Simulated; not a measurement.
# W2C2, revPBE with spin-orbit coupling: a self-consistent calculation at fixed positions

Program: an electronic-structure code (development build), plane waves with its own PAW datasets. The cell matches entry 2102292 of the Crystallography Open Database, at 0.963 times its volume per atom.

## Input

Lengths are in Å, energies in eV and positions fractional. Keys for the starting density, mixing and convergence are left out.

```yaml
crystal:
  lattice:
    - [2.86198054, 0.0, 2.79601536]
    - [-1.43099027, 2.47854309, 0.0]
    - [2.86198054, 0.0, -2.79601536]
  atoms:
    - { symbol: W, position: [0.0, 0.0, 0.0], spin: 1, spin_axis: [0.7153, 0.0, -0.69882] }
    - { symbol: W, position: [0.5, 0.0, 0.5], spin: 1, spin_axis: [0.7153, 0.0, -0.69882] }
    - { symbol: C, position: [0.083335, 0.33333, 0.583335] }
    - { symbol: C, position: [0.583335, 0.33333, 0.083335] }
kpoints:
  mp_grid: { grid: [5, 7, 5], shift: [0.0, 0.5, 0.0] }
magnetization:
  noncollinear: true
  spin_orbit: true
scf:
  occupations: { method: fermi_dirac, width: 0.0156 }
hamiltonian:
  pseudopotentials: { kind: paw_fr }
  xc: revpbe
basis:
  ecutwfc: 420
```

## Result

- Free energy: -21340.9780 eV per cell, -5335.2445 eV per atom (its zero depends on the PAW datasets)
- Energy extrapolated to zero smearing: -21340.9779 eV per cell
- Valence electrons: 36
- k-points at the start of the run: 175
- Spin: spinor wavefunctions, with every site's spin moment under 0.01 μB

Electrons near each atom are the smooth valence density's integral over a sphere (radii in Å: W 1.40, C 1.06). The spheres may overlap, only waves up to 11 Å⁻¹ are summed, and the values aren't ionic charges.

| Atom | Electrons |
|---|---|
| W 1 | 13.18 |
| W 2 | 13.18 |
| C 3 | 4.20 |
| C 4 | 4.20 |

Long-wave Fourier components of the smooth valence density, as its integral over the cell times exp(-iG·r), in electrons:

| h k l | d, Å | Re | Im |
|---|---|---|---|
| 1 0 -1 | 2.796 | 9.06 | 0.00 |
| 1 -1 1 | 2.478 | 9.50 | -3.19 |
| 1 0 1 | 2.478 | 9.50 | 3.19 |
| 0 1 0 | 2.478 | 9.50 | -3.19 |
| 0 0 2 | 1.855 | 7.57 | -1.79 |
| 0 1 -2 | 1.855 | 7.57 | -1.79 |
| 2 0 0 | 1.855 | 7.57 | -1.79 |
| 2 -1 0 | 1.855 | 7.57 | 1.79 |
| 1 -1 -1 | 1.855 | 7.57 | -1.79 |
| 1 1 -1 | 1.855 | 7.57 | 1.79 |
| 2 -1 2 | 1.431 | 3.87 | 0.00 |
| 1 1 1 | 1.431 | 3.88 | 0.00 |
| 1 -2 1 | 1.431 | 3.88 | 0.00 |
| 2 0 -2 | 1.398 | 3.50 | 0.00 |

This state isn't known to be the ground state.
